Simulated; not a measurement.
# Co2As2O7, LDA +U: a self-consistent calculation at fixed positions

Program: an electronic-structure code (development build), plane waves with its own PAW datasets. The cell is a known structure type with other elements put in, at an estimated volume. It was generated, and needn't be a real material.

## Input

Lengths are in Å, energies in eV and positions fractional. Keys for the starting density, mixing and convergence are left out.

```yaml
crystal:
  lattice:
    - [-4.67881222, 0.0, 0.0]
    - [-0.74843415, -4.40888065, 3.35104859]
    - [-0.74843415, 4.40888065, 3.35104859]
  atoms:
    - { symbol: Co, position: [0.5, 0.3074, 0.6926] }
    - { symbol: Co, position: [0.5, 0.6926, 0.3074] }
    - { symbol: As, position: [0.088, 0.213, 0.213] }
    - { symbol: As, position: [0.912, 0.787, 0.787] }
    - { symbol: O, position: [0.786, 0.369, 0.369] }
    - { symbol: O, position: [0.214, 0.631, 0.631] }
    - { symbol: O, position: [0.272, 0.077, 0.373] }
    - { symbol: O, position: [0.728, 0.627, 0.923] }
    - { symbol: O, position: [0.728, 0.923, 0.627] }
    - { symbol: O, position: [0.272, 0.373, 0.077] }
    - { symbol: O, position: [0.0, 0.0, 0.0] }
kpoints:
  mp_grid: { grid: [4, 4, 4], shift: [0.0, 0.0, 0.0] }
magnetization:
  spin_polarized: false
scf:
  occupations: { method: tetrahedron }
  lower_state_search: "off"
hamiltonian:
  pseudopotentials: { kind: paw }
  xc: lda
  hubbard:
    projectors: all-electron-ortho-atomic
    sites: [{ species: Co, l: d, u_eff: 6.13 }]
basis:
  ecutwfc: 420
```

## Result

- Free energy: -23540.6813 eV per cell, -2140.0619 eV per atom (its zero depends on the PAW datasets)
- Valence electrons: 106
- k-points at the start of the run: 24
- Spin: not polarised

Electrons near each atom are the smooth valence density's integral over a sphere (radii in Å: Co 1.39, As 1.40, O 0.95). The spheres may overlap, only waves up to 11 Å⁻¹ are summed, and the values aren't ionic charges.

| Atom | Electrons |
|---|---|
| Co 1 | 15.94 |
| Co 2 | 15.94 |
| As 3 | 18.55 |
| As 4 | 18.55 |
| O 5 | 5.87 |
| O 6 | 5.87 |
| O 7 | 5.85 |
| O 8 | 5.85 |
| O 9 | 5.85 |
| O 10 | 5.85 |
| O 11 | 6.15 |

Eigenvalues of the Hubbard occupation matrices (for one spin):

- Co 1 3d: 0.13 0.62 1.00 1.00 1.00
- Co 2 3d: 0.13 0.62 1.00 1.00 1.00

Long-wave Fourier components of the smooth valence density, as its integral over the cell times exp(-iG·r), in electrons:

| h k l | d, Å | Re | Im |
|---|---|---|---|
| 0 0 1 | 5.336 | -4.79 | 0.00 |
| 0 1 0 | 5.336 | -4.79 | 0.00 |
| 1 0 0 | 4.566 | -3.87 | 0.00 |
| 0 1 -1 | 4.409 | 11.8 | 0.00 |
| 1 0 1 | 3.811 | 1.26 | 0.00 |
| 1 1 0 | 3.811 | 1.26 | 0.00 |
| 0 1 1 | 3.351 | -6.72 | 0.00 |
| 1 -1 0 | 3.205 | 30.6 | 0.00 |
| 1 0 -1 | 3.205 | 30.6 | 0.00 |
| 1 -1 1 | 3.172 | 43.7 | 0.00 |
| 1 1 -1 | 3.172 | 43.7 | 0.00 |
| 1 1 1 | 3.036 | -52.1 | 0.00 |
| 0 1 -2 | 2.692 | 21.2 | 0.00 |
| 0 2 -1 | 2.692 | 21.2 | 0.00 |

This state isn't known to be the ground state.
